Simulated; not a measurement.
# O6CaBa2W, r2SCAN: a self-consistent calculation at fixed positions

Program: an electronic-structure code (development build), plane waves with its own PAW datasets. The cell matches entry 1529016 of the Crystallography Open Database, at 1.000 times its volume per atom.

## Input

Lengths are in Å, energies in eV and positions fractional. Keys for the starting density, mixing and convergence are left out.

```yaml
crystal:
  lattice:
    - [0.0, 5.929033, 0.0]
    - [5.929033, 0.0, 0.0]
    - [2.964516, 2.964516, -4.197815]
  atoms:
    - { symbol: O, position: [0.275, 0.211, 0.0] }
    - { symbol: O, position: [0.211, 0.725, 0.0] }
    - { symbol: O, position: [0.725, 0.789, 0.0] }
    - { symbol: O, position: [0.789, 0.275, 0.0] }
    - { symbol: Ca, position: [0.5, 0.5, 0.0] }
    - { symbol: Ba, position: [0.75, 0.25, 0.5] }
    - { symbol: Ba, position: [0.25, 0.75, 0.5] }
    - { symbol: W, position: [0.0, 0.0, 0.0] }
    - { symbol: O, position: [0.223, 0.223, 0.554] }
    - { symbol: O, position: [0.777, 0.777, 0.446] }
kpoints:
  mp_grid: { grid: [4, 4, 4], shift: [0.0, 0.0, 0.5] }
magnetization:
  spin_polarized: false
scf:
  occupations: { method: fermi_dirac, width: 0.0158 }
  lower_state_search: "off"
hamiltonian:
  pseudopotentials: { kind: paw }
  xc: r2scan
basis:
  ecutwfc: 500
```

## Result

- Free energy: -27573.6382 eV per cell, -2757.3638 eV per atom (its zero depends on the PAW datasets)
- Energy extrapolated to zero smearing: -27573.6382 eV per cell
- Valence electrons: 80
- k-points at the start of the run: 12
- Spin: not polarised

Electrons near each atom are the smooth valence density's integral over a sphere (radii in Å: O 0.95, Ca 1.40, Ba 1.40, W 1.40). The spheres may overlap, only waves up to 11 Å⁻¹ are summed, and the values aren't ionic charges.

| Atom | Electrons |
|---|---|
| O 1 | 5.71 |
| O 2 | 5.71 |
| O 3 | 5.71 |
| O 4 | 5.71 |
| Ca 5 | 8.95 |
| Ba 6 | 7.37 |
| Ba 7 | 7.37 |
| W 8 | 12.99 |
| O 9 | 5.78 |
| O 10 | 5.78 |

Long-wave Fourier components of the smooth valence density, as the integral over the cell of the density times exp(-iG·r), in electrons:

| h k l | d, Å | Re | Im |
|---|---|---|---|
| 0 1 1 | 4.843 | 5.43 | 0.00 |
| 1 0 1 | 4.843 | 5.43 | 0.00 |
| 0 1 0 | 4.843 | 5.43 | 0.00 |
| 1 0 0 | 4.843 | 5.43 | 0.00 |
| 0 0 1 | 4.198 | 17.0 | 0.00 |
| 1 -1 0 | 4.192 | 15.4 | 0.00 |
| 1 1 1 | 4.192 | 15.4 | 0.00 |
| 1 1 0 | 2.966 | 10.1 | 0.00 |
| 1 1 2 | 2.966 | 10.1 | 0.00 |
| 1 -1 1 | 2.966 | 10.1 | 0.00 |
| 1 -1 -1 | 2.966 | 10.1 | 0.00 |
| 0 2 1 | 2.965 | 11.7 | 0.00 |
| 2 0 1 | 2.965 | 11.7 | 0.00 |
| 0 1 2 | 2.531 | -2.38 | 0.00 |

This state isn't known to be the ground state.
